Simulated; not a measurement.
# MgSnNi2, PBE: a self-consistent calculation at fixed positions

Program: an electronic-structure code (development build), plane waves with its own PAW datasets. The cell is strained, with displaced atoms. It was generated, and needn't be a real material.

## Input

Lengths are in Å, energies in eV and positions fractional. Keys for the starting density, mixing and convergence are left out.

```yaml
crystal:
  lattice:
    - [-0.111116, 3.068884, 3.011384]
    - [3.027383, -0.124977, 3.025245]
    - [3.065176, 3.120538, -0.162769]
  atoms:
    - { symbol: Mg, position: [0.493898, 0.589759, 0.460748] }
    - { symbol: Sn, position: [0.923334, 0.039941, 0.024098] }
    - { symbol: Ni, position: [0.381811, 0.178802, 0.154038] }
    - { symbol: Ni, position: [0.807335, 0.870254, 0.63645] }
kpoints:
  mp_grid: { grid: [5, 5, 5], shift: [0.0, 0.0, 0.0] }
magnetization:
  spin_polarized: false
scf:
  occupations: { method: fermi_dirac }
  lower_state_search: "off"
hamiltonian:
  pseudopotentials: { kind: paw }
  xc: pbe
basis:
  ecutwfc: 420
```

## Result

- Free energy: -19625.0345 eV per cell, -4906.2586 eV per atom (its zero depends on the PAW datasets)
- Energy extrapolated to zero smearing: -19625.0000 eV per cell
- Valence electrons: 60
- k-points at the start of the run: 63
- Spin: not polarised

Electrons near each atom are the smooth valence density's integral over a sphere (radii in Å: Mg 1.40, Sn 1.40, Ni 1.38). The spheres may overlap, only waves up to 11 Å⁻¹ are summed, and the values aren't ionic charges.

| Atom | Electrons |
|---|---|
| Mg 1 | 9.40 |
| Sn 2 | 13.04 |
| Ni 3 | 18.30 |
| Ni 4 | 17.87 |

Long-wave Fourier components of the smooth valence density, as its integral over the cell times exp(-iG·r), in electrons:

| h k l | d, Å | Re | Im |
|---|---|---|---|
| 0 0 1 | 3.698 | 0.59 | -4.36 |
| 0 1 0 | 3.636 | 19.3 | -0.79 |
| 1 0 0 | 3.618 | -5.09 | 7.92 |
| 1 1 1 | 3.448 | -7.10 | 3.64 |
| 1 0 1 | 3.153 | -11.7 | 3.16 |
| 0 1 1 | 3.098 | -6.14 | -17.1 |
| 1 1 0 | 3.093 | -4.55 | 16.0 |
| 0 1 -1 | 2.274 | 22.9 | -18.3 |
| 1 0 -1 | 2.245 | 17.8 | -19.2 |
| 1 -1 0 | 2.239 | 23.3 | 0.93 |
| 1 1 2 | 2.182 | 30.1 | 11.1 |
| 2 1 1 | 2.147 | 27.7 | -12.4 |
| 1 2 1 | 2.137 | 22.6 | -8.66 |
| 1 -1 1 | 1.930 | -15.0 | -4.87 |

This state isn't known to be the ground state.
